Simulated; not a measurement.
# B3NaBa4N5, PBE: a self-consistent calculation at fixed positions

Program: an electronic-structure code (development build), plane waves with its own PAW datasets. The cell is a crystal's, with a point defect. It was generated, and needn't be a real material.

## Input

Lengths are in Å, energies in eV and positions fractional. Keys for the starting density, mixing and convergence are left out.

```yaml
crystal:
  lattice:
    - [-4.024705, 4.15947, 4.010037]
    - [3.890063, -4.047422, 3.763347]
    - [3.889153, 3.91187, -3.897989]
  atoms:
    - { symbol: B, position: [0.005415, 0.508615, 0.500409] }
    - { symbol: B, position: [0.498723, 0.994082, 0.49949] }
    - { symbol: B, position: [0.504613, 0.503102, 0.006959] }
    - { symbol: Na, position: [0.000789, 0.007926, 0.00355] }
    - { symbol: Ba, position: [0.50486, 0.506392, 0.503586] }
    - { symbol: Ba, position: [0.498914, 0.996248, 0.995521] }
    - { symbol: Ba, position: [0.004328, 0.000763, 0.507174] }
    - { symbol: Ba, position: [4.6e-05, 0.503961, 0.998521] }
    - { symbol: "N", position: [0.008311, 0.336483, 0.342777] }
    - { symbol: "N", position: [0.334928, 0.994247, 0.327935] }
    - { symbol: "N", position: [0.999442, 0.667338, 0.670981] }
    - { symbol: "N", position: [0.666303, 0.99493, 0.665511] }
    - { symbol: "N", position: [0.669776, 0.670347, 0.004499] }
kpoints:
  mp_grid: { grid: [3, 4, 3], shift: [0.5, 0.5, 0.5] }
magnetization:
  spin_polarized: false
scf:
  occupations: { method: fermi_dirac }
  lower_state_search: "off"
hamiltonian:
  pseudopotentials: { kind: paw }
  xc: pbe
basis:
  ecutwfc: 420
```

## Result

- Free energy: -27682.1874 eV per cell, -2129.3990 eV per atom (its zero depends on the PAW datasets)
- Energy extrapolated to zero smearing: -27682.1134 eV per cell
- Valence electrons: 83
- k-points at the start of the run: 18
- Spin: not polarised

Electrons near each atom are the smooth valence density's integral over a sphere (radii in Å: B 1.15, Na 1.40, Ba 1.40, N 1.02). The spheres may overlap, only waves up to 11 Å⁻¹ are summed, and the values aren't ionic charges.

| Atom | Electrons |
|---|---|
| B 1 | 4.71 |
| B 2 | 4.36 |
| B 3 | 3.51 |
| Na 4 | 8.32 |
| Ba 5 | 7.42 |
| Ba 6 | 7.40 |
| Ba 7 | 7.41 |
| Ba 8 | 7.42 |
| N 9 | 5.11 |
| N 10 | 5.05 |
| N 11 | 5.11 |
| N 12 | 5.07 |
| N 13 | 5.07 |

Long-wave Fourier components of the smooth valence density, as its integral over the cell times exp(-iG·r), in electrons:

| h k l | d, Å | Re | Im |
|---|---|---|---|
| 1 -1 0 | 5.693 | 1.20 | 0.46 |
| 1 0 0 | 5.673 | 7.98 | 3.72 |
| 1 0 -1 | 5.590 | 7.98 | 3.71 |
| 0 1 -1 | 5.520 | 8.01 | 3.50 |
| 0 0 1 | 5.505 | 1.11 | 0.42 |
| 0 1 0 | 5.403 | 7.88 | 4.79 |
| 1 -1 1 | 4.033 | 0.21 | -0.27 |
| 1 -1 -1 | 3.886 | 0.63 | -0.08 |
| 1 1 -1 | 3.884 | 7.25 | -3.19 |
| 2 -1 0 | 3.341 | -3.93 | 3.61 |
| 2 -1 -1 | 3.281 | -4.74 | 3.65 |
| 2 0 -1 | 3.276 | -3.99 | -2.67 |
| 1 -2 1 | 3.238 | -4.01 | -1.80 |
| 1 0 1 | 3.225 | -4.30 | 3.41 |

This state isn't known to be the ground state.
